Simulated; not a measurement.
# O7SrAl2B2, PBE: a self-consistent calculation at fixed positions

Program: an electronic-structure code (development build), plane waves with its own PAW datasets. The cell is strained, with displaced atoms. It was generated, and needn't be a real material.

## Input

Lengths are in Å, energies in eV and positions fractional. Keys for the starting density, mixing and convergence are left out.

```yaml
crystal:
  lattice:
    - [2.395832, 4.147377, 0.001753]
    - [-2.401335, 4.150554, -0.003581]
    - [0.010512, -2.767691, 7.797625]
  atoms:
    - { symbol: O, position: [0.515382, 0.487055, 0.505117] }
    - { symbol: O, position: [0.311927, 0.962716, 0.795441] }
    - { symbol: O, position: [0.512143, 0.313534, 0.792208] }
    - { symbol: O, position: [0.964018, 0.493341, 0.787762] }
    - { symbol: O, position: [0.506711, 0.037993, 0.203603] }
    - { symbol: O, position: [0.040868, 0.683821, 0.201925] }
    - { symbol: O, position: [0.686001, 0.479074, 0.214968] }
    - { symbol: Sr, position: [0.983429, 0.997764, 0.998054] }
    - { symbol: Al, position: [0.577017, 0.561728, 0.704512] }
    - { symbol: Al, position: [0.399996, 0.437585, 0.288142] }
    - { symbol: B, position: [0.730236, 0.746003, 0.211137] }
    - { symbol: B, position: [0.26448, 0.261661, 0.799076] }
kpoints:
  mp_grid: { grid: [5, 5, 3], shift: [0.5, 0.0, 0.0] }
magnetization:
  spin_polarized: false
scf:
  occupations: { method: fermi_dirac }
  lower_state_search: "off"
hamiltonian:
  pseudopotentials: { kind: paw }
  xc: pbe
basis:
  ecutwfc: 420
```

## Result

- Free energy: -8918.0417 eV per cell, -743.1701 eV per atom (its zero depends on the PAW datasets)
- Energy extrapolated to zero smearing: -8918.0417 eV per cell
- Valence electrons: 64
- k-points at the start of the run: 38
- Spin: not polarised

Electrons near each atom are the smooth valence density's integral over a sphere (radii in Å: O 0.95, Sr 1.40, Al 1.40, B 1.15). The spheres may overlap, only waves up to 11 Å⁻¹ are summed, and the values aren't ionic charges.

| Atom | Electrons |
|---|---|
| O 1 | 5.94 |
| O 2 | 6.01 |
| O 3 | 6.00 |
| O 4 | 6.07 |
| O 5 | 6.08 |
| O 6 | 6.04 |
| O 7 | 5.93 |
| Sr 8 | 8.09 |
| Al 9 | 5.56 |
| Al 10 | 5.35 |
| B 11 | 5.65 |
| B 12 | 6.04 |

Long-wave Fourier components of the smooth valence density, as its integral over the cell times exp(-iG·r), in electrons:

| h k l | d, Å | Re | Im |
|---|---|---|---|
| 0 0 1 | 7.797 | 12.0 | 0.32 |
| 0 1 0 | 4.090 | -5.64 | -1.34 |
| 1 0 0 | 4.088 | -5.61 | 1.49 |
| 1 1 -1 | 4.085 | -7.17 | 1.28 |
| 0 1 -1 | 3.918 | 2.40 | 0.46 |
| 1 1 0 | 3.910 | 2.74 | 0.92 |
| 1 0 -1 | 3.910 | 1.69 | -0.33 |
| 0 0 2 | 3.898 | -19.8 | -0.32 |
| 1 0 1 | 3.388 | 17.6 | -0.17 |
| 1 1 -2 | 3.385 | 15.1 | 0.51 |
| 0 1 1 | 3.384 | 18.1 | 0.24 |
| 0 1 -2 | 3.110 | 0.19 | 0.16 |
| 1 1 1 | 3.103 | 1.31 | 0.98 |
| 1 0 -2 | 3.102 | -0.14 | 0.26 |

This state isn't known to be the ground state.
